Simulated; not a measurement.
# C2Ta2N2, r2SCAN: a self-consistent calculation at fixed positions

Program: an electronic-structure code (development build), plane waves with its own PAW datasets. The cell is a known structure type with other elements put in, at an estimated volume. It was generated, and needn't be a real material.

## Input

Lengths are in Å, energies in eV and positions fractional. Keys for the starting density, mixing and convergence are left out.

```yaml
crystal:
  lattice:
    - [2.87097, 0.0, 0.0]
    - [0.0, 2.87097, 0.0]
    - [0.0, 0.0, 7.26828]
  atoms:
    - { symbol: C, position: [0.0, 0.5, 0.9] }
    - { symbol: C, position: [0.5, 0.0, 0.1] }
    - { symbol: Ta, position: [0.0, 0.5, 0.335] }
    - { symbol: Ta, position: [0.5, 0.0, 0.665] }
    - { symbol: "N", position: [0.0, 0.5, 0.617] }
    - { symbol: "N", position: [0.5, 0.0, 0.383] }
kpoints:
  mp_grid: { grid: [6, 6, 3], shift: [0.0, 0.0, 0.5] }
magnetization:
  spin_polarized: false
scf:
  occupations: { method: fermi_dirac }
  lower_state_search: "off"
hamiltonian:
  pseudopotentials: { kind: paw }
  xc: r2scan
basis:
  ecutwfc: 500
```

## Result

- Free energy: -21154.9949 eV per cell, -3525.8325 eV per atom (its zero depends on the PAW datasets)
- Energy extrapolated to zero smearing: -21154.9494 eV per cell
- Valence electrons: 44
- k-points at the start of the run: 20
- Spin: not polarised

Electrons near each atom are the smooth valence density's integral over a sphere (radii in Å: C 1.06, Ta 1.40, N 1.02). The spheres may overlap, only waves up to 11 Å⁻¹ are summed, and the values aren't ionic charges.

| Atom | Electrons |
|---|---|
| C 1 | 3.22 |
| C 2 | 3.22 |
| Ta 3 | 12.00 |
| Ta 4 | 12.00 |
| N 5 | 5.42 |
| N 6 | 5.42 |

Long-wave Fourier components of the smooth valence density, as its integral over the cell times exp(-iG·r), in electrons:

| h k l | d, Å | Re | Im |
|---|---|---|---|
| 0 0 1 | 7.268 | -12.5 | 0.00 |
| 0 0 2 | 3.634 | -5.15 | 0.00 |
| 0 1 1 | 2.670 | 0.00 | 3.31 |
| 0 1 -1 | 2.670 | 0.00 | -3.31 |
| 1 0 1 | 2.670 | 0.00 | -3.31 |
| 1 0 -1 | 2.670 | 0.00 | 3.31 |
| 0 0 3 | 2.423 | 12.1 | 0.00 |
| 0 1 2 | 2.253 | 0.00 | -5.28 |
| 0 1 -2 | 2.253 | 0.00 | 5.28 |
| 1 0 2 | 2.253 | 0.00 | 5.28 |
| 1 0 -2 | 2.253 | 0.00 | -5.28 |
| 1 1 0 | 2.030 | -13.6 | 0.00 |
| 1 -1 0 | 2.030 | -13.6 | 0.00 |
| 1 1 1 | 1.955 | 4.98 | 0.00 |

This state isn't known to be the ground state.
